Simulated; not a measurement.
# Mo4Se8Ga, r2SCAN: a self-consistent calculation at fixed positions

Program: an electronic-structure code (development build), plane waves with its own PAW datasets. The cell is a slab in vacuum. It was generated, and needn't be a real material.

## Input

Lengths are in Å, energies in eV and positions fractional. Keys for the starting density, mixing and convergence are left out.

```yaml
crystal:
  lattice:
    - [6.858939, 0.0, 0.0]
    - [3.397641, 6.001, 0.0]
    - [0.0, 0.0, 13.563093]
  atoms:
    - { symbol: Mo, position: [0.650898, 0.581981, 0.285837] }
    - { symbol: Mo, position: [0.448166, 0.418085, 0.037263] }
    - { symbol: Mo, position: [0.074376, 0.608387, 0.265906] }
    - { symbol: Mo, position: [0.636531, 0.002855, 0.28615] }
    - { symbol: Se, position: [0.95508, 0.921705, 0.385291] }
    - { symbol: Se, position: [0.788106, 0.731213, 0.159768] }
    - { symbol: Se, position: [0.460514, 0.888967, 0.385518] }
    - { symbol: Se, position: [0.971429, 0.349652, 0.404969] }
    - { symbol: Se, position: [0.252753, 0.271666, 0.179114] }
    - { symbol: Se, position: [0.466431, 0.390856, 0.371907] }
    - { symbol: Se, position: [0.726268, 0.286622, 0.172759] }
    - { symbol: Se, position: [0.284715, 0.724648, 0.171909] }
    - { symbol: Ga, position: [0.084395, 0.096493, 0.121493] }
kpoints:
  mp_grid: { grid: [3, 3, 1], shift: [0.0, 0.5, 0.0] }
magnetization:
  spin_polarized: false
scf:
  occupations: { method: fermi_dirac }
  lower_state_search: "off"
hamiltonian:
  pseudopotentials: { kind: paw }
  xc: r2scan
basis:
  ecutwfc: 500
```

## Result

- Free energy: -67482.1564 eV per cell, -5190.9351 eV per atom (its zero depends on the PAW datasets)
- Energy extrapolated to zero smearing: -67481.9712 eV per cell
- Valence electrons: 197
- k-points at the start of the run: 5
- Spin: not polarised

Electrons near each atom are the smooth valence density's integral over a sphere (radii in Å: Mo 1.40, Se 1.40, Ga 1.40). The spheres may overlap, only waves up to 11 Å⁻¹ are summed, and the values aren't ionic charges.

| Atom | Electrons |
|---|---|
| Mo 1 | 13.03 |
| Mo 2 | 12.44 |
| Mo 3 | 13.07 |
| Mo 4 | 13.06 |
| Se 5 | 15.12 |
| Se 6 | 15.62 |
| Se 7 | 15.45 |
| Se 8 | 14.88 |
| Se 9 | 15.45 |
| Se 10 | 15.12 |
| Se 11 | 15.46 |
| Se 12 | 15.39 |
| Ga 13 | 12.41 |

Long-wave Fourier components of the smooth valence density, as the integral over the cell of the density times exp(-iG·r), in electrons:

| h k l | d, Å | Re | Im |
|---|---|---|---|
| 0 0 1 | 13.563 | -2.82 | -148 |
| 0 0 2 | 6.782 | -45.8 | 3.96 |
| 0 1 0 | 6.001 | -13.5 | -3.76 |
| 1 0 0 | 5.969 | -7.25 | 3.47 |
| 1 1 0 | 5.941 | 6.28 | 4.94 |
| 0 1 1 | 5.488 | -5.95 | 1.98 |
| 0 1 -1 | 5.488 | -13.1 | -15.0 |
| 1 0 1 | 5.463 | 2.48 | -6.69 |
| 1 0 -1 | 5.463 | -9.98 | -13.8 |
| 1 1 1 | 5.442 | 14.0 | 6.22 |
| 1 1 -1 | 5.442 | 5.62 | 4.23 |
| 0 0 3 | 4.521 | -7.74 | -28.5 |
| 0 1 2 | 4.494 | -2.16 | -9.21 |
| 0 1 -2 | 4.494 | 10.4 | -20.5 |

This state isn't known to be the ground state.
